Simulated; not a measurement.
# IAs4O6K, a composed functional: a self-consistent calculation at fixed positions

Program: an electronic-structure code (development build), plane waves with its own PAW datasets. The cell is a slab in vacuum. It was generated, and needn't be a real material.

## Input

Lengths are in Å, energies in eV and positions fractional. Keys for the starting density, mixing and convergence are left out.

```yaml
crystal:
  lattice:
    - [9.543598, 0.0, 0.0]
    - [-0.527428, -9.067318, 0.0]
    - [0.0, 0.0, 10.815625]
  atoms:
    - { symbol: I, position: [0.373227, 0.007333, 0.175599] }
    - { symbol: As, position: [0.727793, 0.218598, 0.180687] }
    - { symbol: As, position: [0.04473, 0.213326, 0.184525] }
    - { symbol: As, position: [0.716398, 0.796334, 0.178848] }
    - { symbol: As, position: [0.0446, 0.800987, 0.171933] }
    - { symbol: O, position: [0.894584, 0.343001, 0.19287] }
    - { symbol: O, position: [0.627101, 0.324341, 0.070828] }
    - { symbol: O, position: [0.127043, 0.332215, 0.06548] }
    - { symbol: O, position: [0.122695, 0.675987, 0.055567] }
    - { symbol: O, position: [0.619516, 0.675779, 0.05195] }
    - { symbol: O, position: [0.87595, 0.693734, 0.178626] }
    - { symbol: K, position: [0.386514, 0.511075, 0.185849] }
kpoints:
  mp_grid: { grid: [2, 2, 1], shift: [0.0, 0.0, 0.0] }
magnetization:
  spin_polarized: false
scf:
  occupations: { method: fermi_dirac }
  lower_state_search: "off"
hamiltonian:
  pseudopotentials: { kind: paw }
  xc: { exchange: { slater: 0.51, b88: 0.49 }, correlation: pbe }
basis:
  ecutwfc: 420
```

## Result

- Free energy: -31457.1070 eV per cell, -2621.4256 eV per atom (its zero depends on the PAW datasets)
- Energy extrapolated to zero smearing: -31457.0442 eV per cell
- Valence electrons: 122
- k-points at the start of the run: 4
- Spin: not polarised

Electrons near each atom are the smooth valence density's integral over a sphere (radii in Å: I 1.40, As 1.40, O 0.95, K 1.40). The spheres may overlap, only waves up to 11 Å⁻¹ are summed, and the values aren't ionic charges.

| Atom | Electrons |
|---|---|
| I 1 | 15.01 |
| As 2 | 14.20 |
| As 3 | 14.20 |
| As 4 | 14.11 |
| As 5 | 14.23 |
| O 6 | 5.56 |
| O 7 | 5.43 |
| O 8 | 5.43 |
| O 9 | 5.39 |
| O 10 | 5.35 |
| O 11 | 5.65 |
| K 12 | 7.76 |

Long-wave Fourier components of the smooth valence density, as the integral over the cell of the density times exp(-iG·r), in electrons:

| h k l | d, Å | Re | Im |
|---|---|---|---|
| 0 0 1 | 10.816 | 62.4 | -93.2 |
| 1 0 0 | 9.527 | 13.4 | 10.7 |
| 0 1 0 | 9.067 | 6.16 | -0.08 |
| 1 0 1 | 7.149 | 15.3 | -8.01 |
| 1 0 -1 | 7.149 | -4.43 | 16.1 |
| 0 1 1 | 6.949 | -3.90 | -8.69 |
| 0 1 -1 | 6.949 | -0.51 | 12.4 |
| 1 -1 0 | 6.767 | -2.93 | -3.93 |
| 1 1 0 | 6.386 | -3.81 | -5.92 |
| 1 -1 1 | 5.737 | -4.17 | -0.41 |
| 1 -1 -1 | 5.737 | 1.67 | -5.28 |
| 1 1 1 | 5.499 | -7.28 | 1.38 |
| 1 1 -1 | 5.499 | 3.45 | -4.40 |
| 0 0 2 | 5.408 | -37.0 | -79.7 |

This state isn't known to be the ground state.
